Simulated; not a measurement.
# Pb9CeTb2, r2SCAN: a self-consistent calculation at fixed positions

Program: an electronic-structure code (development build), plane waves with its own PAW datasets. The cell is a stack of two films. It was generated, and needn't be a real material.

## Input

Lengths are in Å, energies in eV and positions fractional. Keys for the starting density, mixing and convergence are left out.

```yaml
crystal:
  lattice:
    - [4.948096, -0.002793, -0.013391]
    - [-0.002793, 4.904448, -0.006007]
    - [-0.041852, -0.018775, 15.360362]
  atoms:
    - { symbol: Pb, position: [0.009457, 0.325035, 0.254493] }
    - { symbol: Pb, position: [0.014866, 0.897622, 0.098627] }
    - { symbol: Pb, position: [0.432071, 0.841541, 0.23641] }
    - { symbol: Ce, position: [0.404494, 0.348578, 0.105862] }
    - { symbol: Tb, position: [0.142594, 0.08322, 0.585889] }
    - { symbol: Tb, position: [0.177369, 0.236847, 0.893534] }
    - { symbol: Pb, position: [0.648439, 0.690133, 0.576929] }
    - { symbol: Pb, position: [0.600039, 0.662856, 0.891536] }
    - { symbol: Pb, position: [0.152366, 0.643501, 0.408697] }
    - { symbol: Pb, position: [0.20099, 0.654362, 0.741467] }
    - { symbol: Pb, position: [0.654883, 0.190476, 0.442026] }
    - { symbol: Pb, position: [0.713191, 0.227692, 0.754708] }
kpoints:
  mp_grid: { grid: [4, 4, 2], shift: [0.0, 0.5, 0.0] }
magnetization:
  spin_polarized: false
scf:
  occupations: { method: fermi_dirac }
  lower_state_search: standard
hamiltonian:
  pseudopotentials: { kind: paw }
  xc: r2scan
basis:
  ecutwfc: 500
```

## Result

- Free energy: -133781.2647 eV per cell, -11148.4387 eV per atom (its zero depends on the PAW datasets)
- Energy extrapolated to zero smearing: -133780.9550 eV per cell
- Valence electrons: 176
- k-points at the start of the run: 16
- Spin: not polarised

Electrons near each atom are the smooth valence density's integral over a sphere (radii in Å: Pb 1.40, Ce 1.40, Tb 1.40). The spheres may overlap, only waves up to 11 Å⁻¹ are summed, and the values aren't ionic charges.

| Atom | Electrons |
|---|---|
| Pb 1 | 12.10 |
| Pb 2 | 12.16 |
| Pb 3 | 12.14 |
| Ce 4 | 9.38 |
| Tb 5 | 16.78 |
| Tb 6 | 16.82 |
| Pb 7 | 12.09 |
| Pb 8 | 12.13 |
| Pb 9 | 12.03 |
| Pb 10 | 12.12 |
| Pb 11 | 12.04 |
| Pb 12 | 12.09 |

Long-wave Fourier components of the smooth valence density, as its integral over the cell times exp(-iG·r), in electrons:

| h k l | d, Å | Re | Im |
|---|---|---|---|
| 0 0 1 | 15.360 | -6.41 | 8.71 |
| 0 0 2 | 7.680 | -7.03 | -0.45 |
| 0 0 3 | 5.120 | -23.2 | 11.3 |
| 1 0 0 | 4.948 | 7.07 | -21.0 |
| 0 1 0 | 4.904 | 2.51 | -7.42 |
| 1 0 -1 | 4.717 | 2.35 | -5.01 |
| 1 0 1 | 4.702 | -4.88 | -10.8 |
| 0 1 -1 | 4.675 | -9.52 | -1.06 |
| 0 1 1 | 4.669 | -0.06 | -7.44 |
| 1 0 -2 | 4.170 | 0.63 | 8.92 |
| 1 0 2 | 4.149 | -2.54 | -1.94 |
| 0 1 -2 | 4.138 | -1.30 | 18.6 |
| 0 1 2 | 4.129 | 17.5 | -19.2 |
| 0 0 4 | 3.840 | -13.4 | 0.33 |

This state isn't known to be the ground state.
